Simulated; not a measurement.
# Mg4Li4N4, r2SCAN: a self-consistent calculation at fixed positions

Program: an electronic-structure code (development build), plane waves with its own PAW datasets. The cell is strained, with displaced atoms. It was generated, and needn't be a real material.

## Input

Lengths are in Å, energies in eV and positions fractional. Keys for the starting density, mixing and convergence are left out.

```yaml
crystal:
  lattice:
    - [7.105002, -0.076514, 0.140308]
    - [-0.037483, 3.56659, 0.024737]
    - [0.098279, 0.035369, 5.276354]
  atoms:
    - { symbol: Mg, position: [0.126578, 0.277327, 0.989421] }
    - { symbol: Mg, position: [0.364965, 0.766811, 0.486878] }
    - { symbol: Mg, position: [0.640126, 0.246041, 0.468779] }
    - { symbol: Mg, position: [0.861791, 0.752783, 0.978756] }
    - { symbol: Li, position: [0.096413, 0.228571, 0.469579] }
    - { symbol: Li, position: [0.418253, 0.757533, 0.018322] }
    - { symbol: Li, position: [0.576554, 0.272254, 0.980544] }
    - { symbol: Li, position: [0.896885, 0.76353, 0.494436] }
    - { symbol: "N", position: [0.381808, 0.229324, 0.262477] }
    - { symbol: "N", position: [0.117092, 0.721747, 0.747024] }
    - { symbol: "N", position: [0.883649, 0.266451, 0.239216] }
    - { symbol: "N", position: [0.639853, 0.69912, 0.734495] }
kpoints:
  mp_grid: { grid: [3, 5, 4], shift: [0.0, 0.5, 0.5] }
magnetization:
  spin_polarized: false
scf:
  occupations: { method: fermi_dirac }
  lower_state_search: "off"
hamiltonian:
  pseudopotentials: { kind: paw }
  xc: r2scan
basis:
  ecutwfc: 500
```

## Result

- Free energy: -10073.3628 eV per cell, -839.4469 eV per atom (its zero depends on the PAW datasets)
- Energy extrapolated to zero smearing: -10073.3628 eV per cell
- Valence electrons: 72
- k-points at the start of the run: 30
- Spin: not polarised

Electrons near each atom are the smooth valence density's integral over a sphere (radii in Å: Mg 1.40, Li 1.40, N 1.02). The spheres may overlap, only waves up to 11 Å⁻¹ are summed, and the values aren't ionic charges.

| Atom | Electrons |
|---|---|
| Mg 1 | 9.42 |
| Mg 2 | 9.41 |
| Mg 3 | 9.45 |
| Mg 4 | 9.44 |
| Li 5 | 3.30 |
| Li 6 | 3.18 |
| Li 7 | 3.39 |
| Li 8 | 3.30 |
| N 9 | 4.87 |
| N 10 | 4.83 |
| N 11 | 4.86 |
| N 12 | 4.82 |

Long-wave Fourier components of the smooth valence density, as the integral over the cell of the density times exp(-iG·r), in electrons:

| h k l | d, Å | Re | Im |
|---|---|---|---|
| 1 0 0 | 7.100 | 0.66 | 1.12 |
| 0 0 1 | 5.273 | -0.50 | -1.15 |
| 1 0 1 | 4.314 | 13.9 | 2.81 |
| 1 0 -1 | 4.157 | 15.0 | -2.21 |
| 0 1 0 | 3.566 | -1.84 | -0.14 |
| 2 0 0 | 3.550 | 0.19 | 0.16 |
| 1 -1 0 | 3.215 | -0.98 | -0.70 |
| 1 1 0 | 3.159 | -1.63 | -0.79 |
| 2 0 1 | 2.999 | 15.1 | -0.97 |
| 0 1 1 | 2.974 | -17.7 | -2.52 |
| 0 1 -1 | 2.934 | 12.5 | 1.75 |
| 2 0 -1 | 2.893 | -10.9 | 0.96 |
| 1 -1 1 | 2.750 | 16.2 | 4.85 |
| 1 1 1 | 2.746 | -17.3 | -0.61 |

This state isn't known to be the ground state.
